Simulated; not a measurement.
# PbRb2Cl6, r2SCAN: a self-consistent calculation at fixed positions

Program: an electronic-structure code (development build), plane waves with its own PAW datasets. The cell matches entry 1010179 of the Crystallography Open Database, at 0.986 times its volume per atom.

## Input

Lengths are in Å, energies in eV and positions fractional. Keys for the starting density, mixing and convergence are left out.

```yaml
crystal:
  lattice:
    - [0.0, 5.07361621, 5.07361621]
    - [5.07361621, 0.0, 5.07361621]
    - [5.07361621, 5.07361621, 0.0]
  atoms:
    - { symbol: Pb, position: [0.0, 0.0, 0.0] }
    - { symbol: Rb, position: [0.25, 0.25, 0.25] }
    - { symbol: Rb, position: [0.75, 0.75, 0.75] }
    - { symbol: Cl, position: [0.755, 0.245, 0.245] }
    - { symbol: Cl, position: [0.245, 0.755, 0.245] }
    - { symbol: Cl, position: [0.245, 0.755, 0.755] }
    - { symbol: Cl, position: [0.755, 0.245, 0.755] }
    - { symbol: Cl, position: [0.245, 0.245, 0.755] }
    - { symbol: Cl, position: [0.755, 0.755, 0.245] }
kpoints:
  mp_grid: { grid: [3, 3, 3], shift: [0.0, 0.0, 0.0] }
magnetization:
  spin_polarized: false
scf:
  occupations: { method: fermi_dirac }
  lower_state_search: "off"
hamiltonian:
  pseudopotentials: { kind: paw }
  xc: r2scan
basis:
  ecutwfc: 500
```

## Result

- Free energy: -24991.9393 eV per cell, -2776.8821 eV per atom (its zero depends on the PAW datasets)
- Energy extrapolated to zero smearing: -24991.9393 eV per cell
- Valence electrons: 74
- k-points at the start of the run: 4
- Spin: not polarised

Electrons near each atom are the smooth valence density's integral over a sphere (radii in Å: Pb 1.40, Rb 1.40, Cl 1.28). The spheres may overlap, only waves up to 11 Å⁻¹ are summed, and the values aren't ionic charges.

| Atom | Electrons |
|---|---|
| Pb 1 | 12.05 |
| Rb 2 | 7.44 |
| Rb 3 | 7.44 |
| Cl 4 | 6.22 |
| Cl 5 | 6.22 |
| Cl 6 | 6.22 |
| Cl 7 | 6.22 |
| Cl 8 | 6.22 |
| Cl 9 | 6.22 |

Long-wave Fourier components of the smooth valence density, as its integral over the cell times exp(-iG·r), in electrons:

| h k l | d, Å | Re | Im |
|---|---|---|---|
| 0 0 1 | 5.859 | 12.5 | 0.00 |
| 0 1 0 | 5.859 | 12.5 | 0.00 |
| 1 0 0 | 5.859 | 12.5 | 0.00 |
| 1 1 1 | 5.859 | 12.5 | 0.00 |
| 0 1 1 | 5.074 | 8.75 | 0.00 |
| 1 0 1 | 5.074 | 8.75 | 0.00 |
| 1 1 0 | 5.074 | 8.75 | 0.00 |
| 0 1 -1 | 3.588 | 10.0 | 0.00 |
| 1 0 -1 | 3.588 | 10.0 | 0.00 |
| 1 1 2 | 3.588 | 10.0 | 0.00 |
| 1 2 1 | 3.588 | 10.0 | 0.00 |
| 1 -1 0 | 3.588 | 10.0 | 0.00 |
| 2 1 1 | 3.588 | 10.0 | 0.00 |
| 0 1 2 | 3.059 | 7.31 | 0.00 |

This state isn't known to be the ground state.
